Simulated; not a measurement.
# SnCs2I6, r2SCAN: a self-consistent calculation at fixed positions

Program: an electronic-structure code (development build), plane waves with its own PAW datasets. The cell is a known structure type with other elements put in, at an estimated volume. It was generated, and needn't be a real material.

## Input

Lengths are in Å, energies in eV and positions fractional. Keys for the starting density, mixing and convergence are left out.

```yaml
crystal:
  lattice:
    - [0.0, 5.89474, 5.89474]
    - [5.89474, 0.0, 5.89474]
    - [5.89474, 5.89474, 0.0]
  atoms:
    - { symbol: Sn, position: [0.0, 0.0, 0.0] }
    - { symbol: Cs, position: [0.25, 0.25, 0.25] }
    - { symbol: Cs, position: [0.75, 0.75, 0.75] }
    - { symbol: I, position: [0.755, 0.245, 0.245] }
    - { symbol: I, position: [0.245, 0.755, 0.245] }
    - { symbol: I, position: [0.245, 0.755, 0.755] }
    - { symbol: I, position: [0.755, 0.245, 0.755] }
    - { symbol: I, position: [0.245, 0.245, 0.755] }
    - { symbol: I, position: [0.755, 0.755, 0.245] }
kpoints:
  mp_grid: { grid: [3, 3, 3], shift: [0.0, 0.0, 0.0] }
magnetization:
  spin_polarized: false
scf:
  occupations: { method: fermi_dirac }
  lower_state_search: "off"
hamiltonian:
  pseudopotentials: { kind: paw }
  xc: r2scan
basis:
  ecutwfc: 500
```

## Result

- Free energy: -62588.3094 eV per cell, -6954.2566 eV per atom (its zero depends on the PAW datasets)
- Energy extrapolated to zero smearing: -62588.2992 eV per cell
- Valence electrons: 134
- k-points at the start of the run: 4
- Spin: not polarised

Electrons near each atom are the smooth valence density's integral over a sphere (radii in Å: Sn 1.40, Cs 1.40, I 1.40). The spheres may overlap, only waves up to 11 Å⁻¹ are summed, and the values aren't ionic charges.

| Atom | Electrons |
|---|---|
| Sn 1 | 12.02 |
| Cs 2 | 6.67 |
| Cs 3 | 6.67 |
| I 4 | 15.10 |
| I 5 | 15.10 |
| I 6 | 15.10 |
| I 7 | 15.10 |
| I 8 | 15.10 |
| I 9 | 15.10 |

Long-wave Fourier components of the smooth valence density, as its integral over the cell times exp(-iG·r), in electrons:

| h k l | d, Å | Re | Im |
|---|---|---|---|
| 0 0 1 | 6.807 | 15.0 | 0.00 |
| 0 1 0 | 6.807 | 15.0 | 0.00 |
| 1 0 0 | 6.807 | 15.0 | 0.00 |
| 1 1 1 | 6.807 | 15.0 | 0.00 |
| 0 1 1 | 5.895 | 28.0 | 0.00 |
| 1 0 1 | 5.895 | 28.0 | 0.00 |
| 1 1 0 | 5.895 | 28.0 | 0.00 |
| 0 1 -1 | 4.168 | -5.75 | 0.00 |
| 1 0 -1 | 4.168 | -5.75 | 0.00 |
| 1 1 2 | 4.168 | -5.75 | 0.00 |
| 1 -1 0 | 4.168 | -5.75 | 0.00 |
| 1 2 1 | 4.168 | -5.75 | 0.00 |
| 2 1 1 | 4.168 | -5.75 | 0.00 |
| 1 1 -1 | 3.555 | 8.42 | 0.00 |

This state isn't known to be the ground state.
